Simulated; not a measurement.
# Y4K4S8, r2SCAN: a self-consistent calculation at fixed positions

Program: an electronic-structure code (development build), plane waves with its own PAW datasets. The cell is a slab in vacuum. It was generated, and needn't be a real material.

## Input

Lengths are in Å, energies in eV and positions fractional. Keys for the starting density, mixing and convergence are left out.

```yaml
crystal:
  lattice:
    - [4.179641, 0.0, 0.0]
    - [0.421663, -8.159069, 0.0]
    - [0.0, 0.0, 22.13613]
  atoms:
    - { symbol: "Y", position: [0.321525, 0.46538, 0.035237] }
    - { symbol: "Y", position: [0.875058, 0.342494, 0.174205] }
    - { symbol: "Y", position: [0.272998, 0.194284, 0.328566] }
    - { symbol: "Y", position: [0.847514, 0.061623, 0.463372] }
    - { symbol: K, position: [0.851697, 0.953066, 0.055654] }
    - { symbol: K, position: [0.348405, 0.848589, 0.187464] }
    - { symbol: K, position: [0.844303, 0.714804, 0.330052] }
    - { symbol: K, position: [0.325394, 0.584406, 0.467309] }
    - { symbol: S, position: [0.756572, 0.623865, 0.109711] }
    - { symbol: S, position: [0.356782, 0.475269, 0.240429] }
    - { symbol: S, position: [0.832073, 0.344948, 0.399311] }
    - { symbol: S, position: [0.353548, 0.221983, 0.527761] }
    - { symbol: S, position: [0.31254, 0.182013, 0.11453] }
    - { symbol: S, position: [0.908381, 0.04282, 0.254507] }
    - { symbol: S, position: [0.303815, 0.955706, 0.411884] }
    - { symbol: S, position: [0.825261, 0.786275, 0.552599] }
kpoints:
  mp_grid: { grid: [4, 3, 1], shift: [0.5, 0.5, 0.0] }
magnetization:
  spin_polarized: false
scf:
  occupations: { method: fermi_dirac }
  lower_state_search: "off"
hamiltonian:
  pseudopotentials: { kind: paw }
  xc: r2scan
basis:
  ecutwfc: 500
```

## Result

- Free energy: -28877.6759 eV per cell, -1804.8547 eV per atom (its zero depends on the PAW datasets)
- Energy extrapolated to zero smearing: -28877.4675 eV per cell
- Valence electrons: 128
- k-points at the start of the run: 6
- Spin: not polarised

Electrons near each atom are the smooth valence density's integral over a sphere (radii in Å: Y 1.40, K 1.40, S 1.32). The spheres may overlap, only waves up to 11 Å⁻¹ are summed, and the values aren't ionic charges.

| Atom | Electrons |
|---|---|
| Y 1 | 8.61 |
| Y 2 | 8.78 |
| Y 3 | 8.76 |
| Y 4 | 8.92 |
| K 5 | 7.84 |
| K 6 | 7.89 |
| K 7 | 7.82 |
| K 8 | 7.83 |
| S 9 | 5.35 |
| S 10 | 5.34 |
| S 11 | 5.36 |
| S 12 | 5.11 |
| S 13 | 5.40 |
| S 14 | 5.38 |
| S 15 | 5.56 |
| S 16 | 4.97 |

Long-wave Fourier components of the smooth valence density, as its integral over the cell times exp(-iG·r), in electrons:

| h k l | d, Å | Re | Im |
|---|---|---|---|
| 0 0 1 | 22.136 | -13.7 | -67.7 |
| 0 0 2 | 11.068 | 14.9 | -7.35 |
| 0 1 0 | 8.159 | 3.73 | -8.58 |
| 0 1 1 | 7.656 | -18.3 | -0.59 |
| 0 1 -1 | 7.656 | -3.37 | 2.34 |
| 0 0 3 | 7.379 | -13.2 | -19.1 |
| 0 1 2 | 6.567 | 3.40 | 6.88 |
| 0 1 -2 | 6.567 | -1.99 | -3.42 |
| 0 0 4 | 5.534 | 5.57 | -4.25 |
| 0 1 3 | 5.473 | -4.81 | 0.24 |
| 0 1 -3 | 5.473 | 0.94 | 1.55 |
| 0 1 4 | 4.580 | 1.97 | 0.46 |
| 0 1 -4 | 4.580 | -3.71 | 1.75 |
| 0 0 5 | 4.427 | -3.05 | -5.92 |

This state isn't known to be the ground state.
